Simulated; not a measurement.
# Se2ScRb, a composed functional: a self-consistent calculation at fixed positions

Program: an electronic-structure code (development build), plane waves with its own PAW datasets. The cell is a known structure type with other elements put in, at an estimated volume, with no exact symmetry. It was generated, and needn't be a real material.

## Input

Lengths are in Å, energies in eV and positions fractional. Keys for the starting density, mixing and convergence are left out.

```yaml
crystal:
  lattice:
    - [2.03888444, 3.56323788, -0.00693176]
    - [-2.04798567, 3.56849198, -0.00048387]
    - [-0.00900306, -2.38523565, 7.61687797]
  atoms:
    - { symbol: Se, position: [0.133366, 0.319257, 0.709539] }
    - { symbol: Se, position: [0.798123, 0.675992, 0.290519] }
    - { symbol: Sc, position: [0.547871, 0.525678, 0.501295] }
    - { symbol: Rb, position: [0.943291, 0.982707, 0.026479] }
kpoints:
  mp_grid: { grid: [5, 5, 3], shift: [0.0, 0.5, 0.0] }
magnetization:
  spin_polarized: false
scf:
  occupations: { method: methfessel_paxton, width: 0.0889 }
  lower_state_search: "off"
hamiltonian:
  pseudopotentials: { kind: paw }
  xc: { exchange: r2scan, correlation: pbesol }
basis:
  ecutwfc: 500
```

## Result

- Free energy: -16403.5227 eV per cell, -4100.8807 eV per atom (its zero depends on the PAW datasets)
- Energy extrapolated to zero smearing: -16403.5227 eV per cell
- Valence electrons: 52
- k-points at the start of the run: 38
- Spin: not polarised

Electrons near each atom are the smooth valence density's integral over a sphere (radii in Å: Se 1.40, Sc 1.40, Rb 1.40). The spheres may overlap, only waves up to 11 Å⁻¹ are summed, and the values aren't ionic charges.

| Atom | Electrons |
|---|---|
| Se 1 | 15.18 |
| Se 2 | 15.21 |
| Sc 3 | 9.42 |
| Rb 4 | 7.54 |

Long-wave Fourier components of the smooth valence density, as its integral over the cell times exp(-iG·r), in electrons:

| h k l | d, Å | Re | Im |
|---|---|---|---|
| 0 0 1 | 7.614 | -9.71 | -1.19 |
| 0 0 2 | 3.807 | -9.54 | -1.86 |
| 1 1 -1 | 3.524 | 2.17 | 7.08 |
| 0 1 0 | 3.509 | -12.5 | 1.53 |
| 1 0 0 | 3.498 | 9.72 | 6.42 |
| 1 1 0 | 3.402 | -12.6 | -6.36 |
| 0 1 -1 | 3.388 | -6.61 | -0.01 |
| 1 0 -1 | 3.387 | -11.6 | -4.52 |
| 1 1 -2 | 3.027 | 28.0 | 4.89 |
| 0 1 1 | 3.017 | 32.1 | -0.97 |
| 1 0 1 | 3.005 | 25.3 | 2.27 |
| 1 1 1 | 2.808 | 4.85 | 5.42 |
| 1 0 -2 | 2.804 | -2.87 | 4.10 |
| 0 1 -2 | 2.801 | 14.7 | 2.72 |

This state isn't known to be the ground state.
